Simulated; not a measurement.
# Ni2C2O6, a composed functional: a self-consistent calculation at fixed positions

Program: an electronic-structure code (development build), plane waves with its own PAW datasets. The cell is a known structure type with other elements put in, at an estimated volume. It was generated, and needn't be a real material.

## Input

Lengths are in Å, energies in eV and positions fractional. Keys for the starting density, mixing and convergence are left out.

```yaml
crystal:
  lattice:
    - [2.34550653, 4.06253402, 0.0]
    - [-2.34550653, 4.06253402, 0.0]
    - [0.0, -2.70835635, 5.08528425]
  atoms:
    - { symbol: Ni, position: [0.0, 0.0, 0.0] }
    - { symbol: Ni, position: [0.5, 0.5, 0.5] }
    - { symbol: C, position: [0.25, 0.25, 0.75] }
    - { symbol: C, position: [0.75, 0.75, 0.25] }
    - { symbol: O, position: [0.523, 0.977, 0.75] }
    - { symbol: O, position: [0.25, 0.523, 0.75] }
    - { symbol: O, position: [0.977, 0.25, 0.75] }
    - { symbol: O, position: [0.477, 0.023, 0.25] }
    - { symbol: O, position: [0.75, 0.477, 0.25] }
    - { symbol: O, position: [0.023, 0.75, 0.25] }
kpoints:
  mp_grid: { grid: [5, 5, 4], shift: [0.0, 0.0, 0.0] }
magnetization:
  spin_polarized: false
scf:
  occupations: { method: fermi_dirac }
  lower_state_search: "off"
hamiltonian:
  pseudopotentials: { kind: paw }
  xc: { exchange: r2scan, correlation: pbesol }
basis:
  ecutwfc: 500
```

## Result

- Free energy: -15619.0749 eV per cell, -1561.9075 eV per atom (its zero depends on the PAW datasets)
- Energy extrapolated to zero smearing: -15618.9209 eV per cell
- Valence electrons: 80
- k-points at the start of the run: 33
- Spin: not polarised

Electrons near each atom are the smooth valence density's integral over a sphere (radii in Å: Ni 1.38, C 1.06, O 0.95). The spheres may overlap, only waves up to 11 Å⁻¹ are summed, and the values aren't ionic charges.

| Atom | Electrons |
|---|---|
| Ni 1 | 17.31 |
| Ni 2 | 17.31 |
| C 3 | 5.99 |
| C 4 | 5.99 |
| O 5 | 5.99 |
| O 6 | 5.99 |
| O 7 | 5.99 |
| O 8 | 5.99 |
| O 9 | 5.99 |
| O 10 | 5.99 |

Long-wave Fourier components of the smooth valence density, as its integral over the cell times exp(-iG·r), in electrons:

| h k l | d, Å | Re | Im |
|---|---|---|---|
| 1 0 -1 | 3.586 | 17.3 | 0.00 |
| 0 1 -1 | 3.586 | 17.3 | 0.00 |
| 1 1 0 | 3.586 | 17.3 | 0.00 |
| 1 0 1 | 2.781 | 35.6 | 0.00 |
| 1 1 -2 | 2.781 | 35.6 | 0.00 |
| 0 1 1 | 2.781 | 35.6 | 0.00 |
| 0 0 2 | 2.543 | -2.17 | 0.00 |
| 2 1 -1 | 2.345 | 17.3 | 0.00 |
| 1 -1 0 | 2.345 | 17.3 | 0.00 |
| 1 2 -1 | 2.345 | 17.3 | 0.00 |
| 1 -1 1 | 2.130 | -14.9 | 0.00 |
| 1 -1 -1 | 2.130 | 14.9 | 0.00 |
| 2 1 0 | 2.130 | 14.9 | 0.00 |
| 2 1 -2 | 2.130 | -14.9 | 0.00 |

This state isn't known to be the ground state.
